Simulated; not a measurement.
# Zr2Rh2, PBE: a self-consistent calculation at fixed positions

Program: an electronic-structure code (development build), plane waves with its own PAW datasets. The cell matches entry 1523579 of the Crystallography Open Database, at 1.046 times its volume per atom.

## Input

Lengths are in Å, energies in eV and positions fractional. Keys for the starting density, mixing and convergence are left out.

```yaml
crystal:
  lattice:
    - [3.3445995, 0.0, 3.3445995]
    - [0.0, 3.3445995, 0.0]
    - [3.3445995, 0.0, -3.3445995]
  atoms:
    - { symbol: Zr, position: [0.0, 0.5, 0.5] }
    - { symbol: Zr, position: [0.5, 0.5, 0.0] }
    - { symbol: Rh, position: [0.0, 0.0, 0.0] }
    - { symbol: Rh, position: [0.5, 0.0, 0.5] }
kpoints:
  mp_grid: { grid: [4, 5, 4], shift: [0.0, 0.5, 0.0] }
magnetization:
  spin_polarized: false
scf:
  occupations: { method: fermi_dirac }
hamiltonian:
  pseudopotentials: { kind: paw }
  xc: pbe
basis:
  ecutwfc: 420
```

## Result

- Free energy: -21176.5118 eV per cell, -5294.1280 eV per atom (its zero depends on the PAW datasets)
- Energy extrapolated to zero smearing: -21176.4529 eV per cell
- Valence electrons: 58
- k-points at the start of the run: 18
- Spin: not polarised

Electrons near each atom are the smooth valence density's integral over a sphere (radii in Å: Zr 1.40, Rh 1.40). The spheres may overlap, only waves up to 11 Å⁻¹ are summed, and the values aren't ionic charges.

| Atom | Electrons |
|---|---|
| Zr 1 | 9.98 |
| Zr 2 | 9.98 |
| Rh 3 | 16.26 |
| Rh 4 | 16.26 |

Long-wave Fourier components of the smooth valence density, as its integral over the cell times exp(-iG·r), in electrons:

| h k l | d, Å | Re | Im |
|---|---|---|---|
| 0 1 0 | 3.345 | 10.1 | 0.00 |
| 1 0 1 | 3.345 | 10.1 | 0.00 |
| 1 0 -1 | 3.345 | 10.1 | 0.00 |
| 0 0 2 | 2.365 | 25.2 | 0.00 |
| 1 1 1 | 2.365 | 25.2 | 0.00 |
| 1 1 -1 | 2.365 | 25.2 | 0.00 |
| 1 -1 1 | 2.365 | 25.2 | 0.00 |
| 1 -1 -1 | 2.365 | 25.2 | 0.00 |
| 2 0 0 | 2.365 | 25.2 | 0.00 |
| 0 1 2 | 1.931 | 6.53 | 0.00 |
| 0 1 -2 | 1.931 | 6.53 | 0.00 |
| 2 1 0 | 1.931 | 6.53 | 0.00 |
| 2 -1 0 | 1.931 | 6.53 | 0.00 |
| 0 2 0 | 1.672 | 13.7 | 0.00 |

This state isn't known to be the ground state.
